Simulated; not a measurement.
# F6CdTi, RPBE: a self-consistent calculation at fixed positions

Program: an electronic-structure code (development build), plane waves with its own PAW datasets. The cell is strained, with displaced atoms. It was generated, and needn't be a real material.

## Input

Lengths are in Å, energies in eV and positions fractional. Keys for the starting density, mixing and convergence are left out.

```yaml
crystal:
  lattice:
    - [5.455839, -0.079317, -0.117887]
    - [-2.79661, 4.662703, 0.179325]
    - [-2.854847, 1.70334, 4.922637]
  atoms:
    - { symbol: F, position: [0.364311, 0.96729, 0.217778] }
    - { symbol: F, position: [0.029294, 0.207852, 0.233523] }
    - { symbol: F, position: [0.761037, 0.573632, 0.224129] }
    - { symbol: F, position: [0.593204, 0.031165, 0.802099] }
    - { symbol: F, position: [0.987955, 0.806031, 0.800264] }
    - { symbol: F, position: [0.220056, 0.390411, 0.746932] }
    - { symbol: Cd, position: [0.986199, 0.004523, 0.998917] }
    - { symbol: Ti, position: [0.503735, 0.539411, 0.486928] }
kpoints:
  mp_grid: { grid: [4, 4, 4], shift: [0.5, 0.5, 0.5] }
magnetization:
  spin_polarized: false
scf:
  occupations: { method: fermi_dirac }
  lower_state_search: "off"
hamiltonian:
  pseudopotentials: { kind: paw }
  xc: rpbe
basis:
  ecutwfc: 420
```

## Result

- Free energy: -15626.4516 eV per cell, -1953.3064 eV per atom (its zero depends on the PAW datasets)
- Energy extrapolated to zero smearing: -15626.3774 eV per cell
- Valence electrons: 74
- k-points at the start of the run: 32
- Spin: not polarised

Electrons near each atom are the smooth valence density's integral over a sphere (radii in Å: F 0.96, Cd 1.40, Ti 1.40). The spheres may overlap, only waves up to 11 Å⁻¹ are summed, and the values aren't ionic charges.

| Atom | Electrons |
|---|---|
| F 1 | 6.72 |
| F 2 | 6.64 |
| F 3 | 6.65 |
| F 4 | 6.69 |
| F 5 | 6.66 |
| F 6 | 6.66 |
| Cd 7 | 19.72 |
| Ti 8 | 9.94 |

Long-wave Fourier components of the smooth valence density, as the integral over the cell of the density times exp(-iG·r), in electrons:

| h k l | d, Å | Re | Im |
|---|---|---|---|
| 0 0 1 | 4.816 | 14.5 | -1.03 |
| 1 -1 -1 | 4.600 | 12.2 | -1.56 |
| 1 0 0 | 4.402 | 12.1 | -0.25 |
| 0 1 0 | 4.335 | 13.3 | 0.34 |
| 0 1 1 | 3.983 | 24.3 | 0.83 |
| 1 0 -1 | 3.921 | 20.8 | 2.08 |
| 1 -1 0 | 3.860 | 23.1 | 1.88 |
| 1 -1 -2 | 2.966 | 19.4 | 3.65 |
| 1 0 1 | 2.835 | 22.1 | 2.47 |
| 0 1 -1 | 2.777 | 23.8 | -2.08 |
| 2 -1 -1 | 2.725 | 0.81 | 0.42 |
| 1 -2 -1 | 2.713 | 4.81 | 4.63 |
| 1 1 0 | 2.649 | 7.70 | -3.13 |
| 0 1 2 | 2.507 | 0.56 | 5.40 |

This state isn't known to be the ground state.
